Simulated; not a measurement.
# H4Li4Ni4, LDA: a self-consistent calculation at fixed positions

Program: an electronic-structure code (development build), plane waves with its own PAW datasets. The cell is a known structure type with other elements put in, at an estimated volume. It was generated, and needn't be a real material.

## Input

Lengths are in Å, energies in eV and positions fractional. Keys for the starting density, mixing and convergence are left out.

```yaml
crystal:
  lattice:
    - [6.718111, 0.0, 0.0]
    - [0.0, 3.29112, 0.0]
    - [0.0, 0.0, 4.7057]
  atoms:
    - { symbol: H, position: [0.1442, 0.25, 0.0203] }
    - { symbol: H, position: [0.3558, 0.75, 0.5203] }
    - { symbol: H, position: [0.6442, 0.25, 0.4797] }
    - { symbol: H, position: [0.8558, 0.75, 0.9797] }
    - { symbol: Li, position: [0.0948, 0.25, 0.5281] }
    - { symbol: Li, position: [0.4052, 0.75, 0.0281] }
    - { symbol: Li, position: [0.5948, 0.25, 0.9719] }
    - { symbol: Li, position: [0.9052, 0.75, 0.4719] }
    - { symbol: Ni, position: [0.3792, 0.25, 0.269] }
    - { symbol: Ni, position: [0.1208, 0.75, 0.769] }
    - { symbol: Ni, position: [0.8792, 0.25, 0.231] }
    - { symbol: Ni, position: [0.6208, 0.75, 0.731] }
kpoints:
  mp_grid: { grid: [3, 6, 4], shift: [0.0, 0.0, 0.0] }
magnetization:
  spin_polarized: false
scf:
  occupations: { method: fermi_dirac }
  lower_state_search: "off"
hamiltonian:
  pseudopotentials: { kind: paw }
  xc: lda
basis:
  ecutwfc: 420
```

## Result

- Free energy: -23953.8218 eV per cell, -1996.1518 eV per atom (its zero depends on the PAW datasets)
- Energy extrapolated to zero smearing: -23953.7855 eV per cell
- Valence electrons: 88
- k-points at the start of the run: 24
- Spin: not polarised

Electrons near each atom are the smooth valence density's integral over a sphere (radii in Å: H 0.66, Li 1.40, Ni 1.38). The spheres may overlap, only waves up to 11 Å⁻¹ are summed, and the values aren't ionic charges.

| Atom | Electrons |
|---|---|
| H 1 | 0.55 |
| H 2 | 0.55 |
| H 3 | 0.55 |
| H 4 | 0.55 |
| Li 5 | 4.35 |
| Li 6 | 4.35 |
| Li 7 | 4.35 |
| Li 8 | 4.35 |
| Ni 9 | 17.57 |
| Ni 10 | 17.57 |
| Ni 11 | 17.57 |
| Ni 12 | 17.57 |

Long-wave Fourier components of the smooth valence density, as its integral over the cell times exp(-iG·r), in electrons:

| h k l | d, Å | Re | Im |
|---|---|---|---|
| 1 0 1 | 3.854 | -0.22 | 0.00 |
| 1 0 -1 | 3.854 | -0.22 | 0.00 |
| 2 0 0 | 3.359 | 5.44 | 0.00 |
| 2 0 1 | 2.734 | 52.5 | 0.00 |
| 2 0 -1 | 2.734 | -52.5 | 0.00 |
| 0 1 1 | 2.697 | -50.3 | 0.00 |
| 0 1 -1 | 2.697 | 50.3 | 0.00 |
| 1 1 1 | 2.503 | 6.06 | 0.00 |
| 1 1 -1 | 2.503 | 6.06 | 0.00 |
| 1 -1 1 | 2.503 | -6.06 | 0.00 |
| 1 -1 -1 | 2.503 | -6.06 | 0.00 |
| 0 0 2 | 2.353 | -38.3 | 0.00 |
| 2 1 0 | 2.351 | 39.6 | 0.00 |
| 2 -1 0 | 2.351 | -39.6 | 0.00 |

This state isn't known to be the ground state.
